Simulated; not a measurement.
# Pb2I2F2, r2SCAN0: a self-consistent calculation at fixed positions

Program: an electronic-structure code (development build), plane waves with its own PAW datasets. The cell is strained, with displaced atoms. It was generated, and needn't be a real material.

## Input

Lengths are in Å, energies in eV and positions fractional. Keys for the starting density, mixing and convergence are left out.

```yaml
crystal:
  lattice:
    - [4.266094, -0.171136, -0.087719]
    - [-0.171136, 4.033303, 0.050296]
    - [-0.18217, 0.104452, 9.153231]
  atoms:
    - { symbol: Pb, position: [0.251707, 0.271396, 0.159323] }
    - { symbol: Pb, position: [0.724144, 0.733491, 0.824894] }
    - { symbol: I, position: [0.256251, 0.233454, 0.660543] }
    - { symbol: I, position: [0.751041, 0.751945, 0.328023] }
    - { symbol: F, position: [0.767, 0.272943, 0.991191] }
    - { symbol: F, position: [0.248935, 0.750401, 0.002377] }
kpoints:
  mp_grid: { grid: [3, 3, 1], shift: [0, 0, 0] }
magnetization:
  spin_polarized: false
scf:
  occupations: { method: gaussian, width: 0.1898 }
hamiltonian:
  pseudopotentials: { kind: paw }
  xc: r2scan0
basis:
  ecutwfc: 500
```

## Result

The hybrid ran on the mesh above. Its free energy and density were then corrected to a 4×5×2 mesh, by adding the change that an r2SCAN run showed between the two meshes.

- Free energy: -40515.2874 eV per cell, -6752.5479 eV per atom (its zero depends on the PAW datasets)
- Valence electrons: 76
- k-points at the start of the run: 5
- Spin: not polarised

Electrons near each atom are the smooth valence density's integral over a sphere (radii in Å: Pb 1.40, I 1.40, F 0.96). The spheres may overlap, only waves up to 11 Å⁻¹ are summed, and the values aren't ionic charges.

| Atom | Electrons |
|---|---|
| Pb 1 | 11.75 |
| Pb 2 | 11.74 |
| I 3 | 15.14 |
| I 4 | 15.14 |
| F 5 | 6.73 |
| F 6 | 6.73 |

Long-wave Fourier components of the smooth valence density, as its integral over the cell times exp(-iG·r), in electrons:

| h k l | d, Å | Re | Im |
|---|---|---|---|
| 0 0 1 | 9.146 | 10.4 | 0.31 |
| 0 0 2 | 4.573 | -10.7 | -1.44 |
| 1 0 0 | 4.253 | -1.40 | -0.14 |
| 0 1 0 | 4.022 | -1.62 | 0.17 |
| 1 0 -1 | 3.915 | -4.73 | 1.55 |
| 1 0 1 | 3.800 | 5.09 | -1.79 |
| 0 1 1 | 3.712 | 3.02 | 1.09 |
| 0 1 -1 | 3.653 | -8.17 | -1.02 |
| 1 0 -2 | 3.176 | 34.2 | -2.24 |
| 1 0 2 | 3.055 | -29.9 | -2.97 |
| 0 1 2 | 3.053 | -30.3 | -3.16 |
| 1 -1 0 | 3.049 | 24.3 | -0.31 |
| 0 0 3 | 3.049 | 16.4 | 0.62 |
| 0 1 -2 | 2.989 | 28.8 | -1.80 |

This state isn't known to be the ground state.
